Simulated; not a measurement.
# ZnS, PBE: a self-consistent calculation at fixed positions

Program: an electronic-structure code (development build), plane waves with its own PAW datasets. The cell is a known structure type with other elements put in, then strained and with its atoms displaced. It was generated, and needn't be a real material.

## Input

Lengths are in Å, energies in eV and positions fractional. Keys for the starting density, mixing and convergence are left out.

```yaml
crystal:
  lattice:
    - [0.008924, 2.698129, 2.652938]
    - [2.681281, -0.010683, 2.672545]
    - [2.66858, 2.705035, 0.002018]
  atoms:
    - { symbol: Zn, position: [0.998236, 0.012292, 0.989073] }
    - { symbol: S, position: [0.287163, 0.241362, 0.239204] }
kpoints:
  mp_grid: { grid: [6, 6, 6], shift: [0.0, 0.5, 0.5] }
magnetization:
  spin_polarized: false
scf:
  occupations: { method: fermi_dirac }
  lower_state_search: "off"
hamiltonian:
  pseudopotentials: { kind: paw }
  xc: pbe
basis:
  ecutwfc: 420
```

## Result

- Free energy: -4222.6444 eV per cell, -2111.3222 eV per atom (its zero depends on the PAW datasets)
- Energy extrapolated to zero smearing: -4222.6444 eV per cell
- Valence electrons: 18
- k-points at the start of the run: 108
- Spin: not polarised

Electrons near each atom are the smooth valence density's integral over a sphere (radii in Å: Zn 1.40, S 1.32). The spheres may overlap, only waves up to 11 Å⁻¹ are summed, and the values aren't ionic charges.

| Atom | Electrons |
|---|---|
| Zn 1 | 11.57 |
| S 2 | 5.51 |

Long-wave Fourier components of the smooth valence density, as its integral over the cell times exp(-iG·r), in electrons:

| h k l | d, Å | Re | Im |
|---|---|---|---|
| 0 1 0 | 3.111 | 8.69 | -3.48 |
| 1 1 1 | 3.094 | 8.86 | 2.81 |
| 0 0 1 | 3.091 | 8.71 | -2.21 |
| 1 0 0 | 3.080 | 7.87 | -2.62 |
| 1 0 1 | 2.707 | 5.77 | 1.00 |
| 0 1 1 | 2.670 | 5.78 | -0.33 |
| 1 1 0 | 2.662 | 5.79 | -0.14 |
| 0 1 -1 | 1.904 | 6.69 | -0.91 |
| 1 -1 0 | 1.902 | 6.69 | 0.39 |
| 1 1 2 | 1.900 | 6.72 | 0.41 |
| 1 2 1 | 1.893 | 6.69 | -0.49 |
| 2 1 1 | 1.892 | 6.65 | -0.10 |
| 1 0 -1 | 1.878 | 6.58 | -0.50 |
| 1 -1 1 | 1.633 | 5.18 | 0.73 |

This state isn't known to be the ground state.
